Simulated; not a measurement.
# Sn2Ho2Au2, PBE: a self-consistent calculation at fixed positions

Program: an electronic-structure code (development build), plane waves with its own PAW datasets. The cell is a slab in vacuum. It was generated, and needn't be a real material.

## Input

Lengths are in Å, energies in eV and positions fractional. Keys for the starting density, mixing and convergence are left out.

```yaml
crystal:
  lattice:
    - [6.659409, 0.0, 0.0]
    - [0.006361, -4.818599, 0.0]
    - [0.0, 0.0, 19.70201785]
  atoms:
    - { symbol: Sn, position: [0.247731, 0.264538, 0.43142789] }
    - { symbol: Sn, position: [0.773174, 0.763099, 0.56857211] }
    - { symbol: Ho, position: [0.779599, 0.24606, 0.43413459] }
    - { symbol: Ho, position: [0.24206, 0.729733, 0.54942932] }
    - { symbol: Au, position: [0.470483, 0.738196, 0.44325928] }
    - { symbol: Au, position: [0.003132, 0.260704, 0.54689813] }
kpoints:
  mp_grid: { grid: [3, 4, 1], shift: [0.5, 0.5, 0.0] }
magnetization:
  spin_polarized: false
scf:
  occupations: { method: fermi_dirac, width: 0.0327 }
hamiltonian:
  pseudopotentials: { kind: paw }
  xc: pbe
efield:
  axis: 3
  dipole_correction: true
  amplitude: -0.126
basis:
  ecutwfc: 420
```

## Result

- Free energy: -60980.8405 eV per cell, -10163.4734 eV per atom (its zero depends on the PAW datasets)
- Energy extrapolated to zero smearing: -60980.6755 eV per cell
- Valence electrons: 108
- k-points at the start of the run: 6
- Spin: not polarised

Electrons near each atom are the smooth valence density's integral over a sphere (radii in Å: Sn 1.40, Ho 1.40, Au 1.40). The spheres may overlap, only waves up to 11 Å⁻¹ are summed, and the values aren't ionic charges.

| Atom | Electrons |
|---|---|
| Sn 1 | 12.26 |
| Sn 2 | 12.17 |
| Ho 3 | 18.94 |
| Ho 4 | 19.06 |
| Au 5 | 17.91 |
| Au 6 | 17.99 |

Long-wave Fourier components of the smooth valence density, as its integral over the cell times exp(-iG·r), in electrons:

| h k l | d, Å | Re | Im |
|---|---|---|---|
| 0 0 1 | 19.702 | -99.3 | -3.05 |
| 0 0 2 | 9.851 | 75.7 | 4.82 |
| 1 0 0 | 6.659 | 6.67 | -3.97 |
| 0 0 3 | 6.567 | -43.2 | -4.49 |
| 1 0 1 | 6.309 | -4.79 | 14.6 |
| 1 0 -1 | 6.309 | -8.00 | -5.99 |
| 1 0 2 | 5.517 | 1.96 | -24.1 |
| 1 0 -2 | 5.517 | 9.29 | 13.6 |
| 0 0 4 | 4.926 | 9.32 | 1.97 |
| 0 1 0 | 4.819 | -4.06 | -0.10 |
| 0 1 1 | 4.681 | -7.23 | -0.15 |
| 0 1 -1 | 4.681 | 14.9 | -0.28 |
| 1 0 3 | 4.676 | 1.72 | 30.6 |
| 1 0 -3 | 4.676 | -10.7 | -18.0 |

This state isn't known to be the ground state.
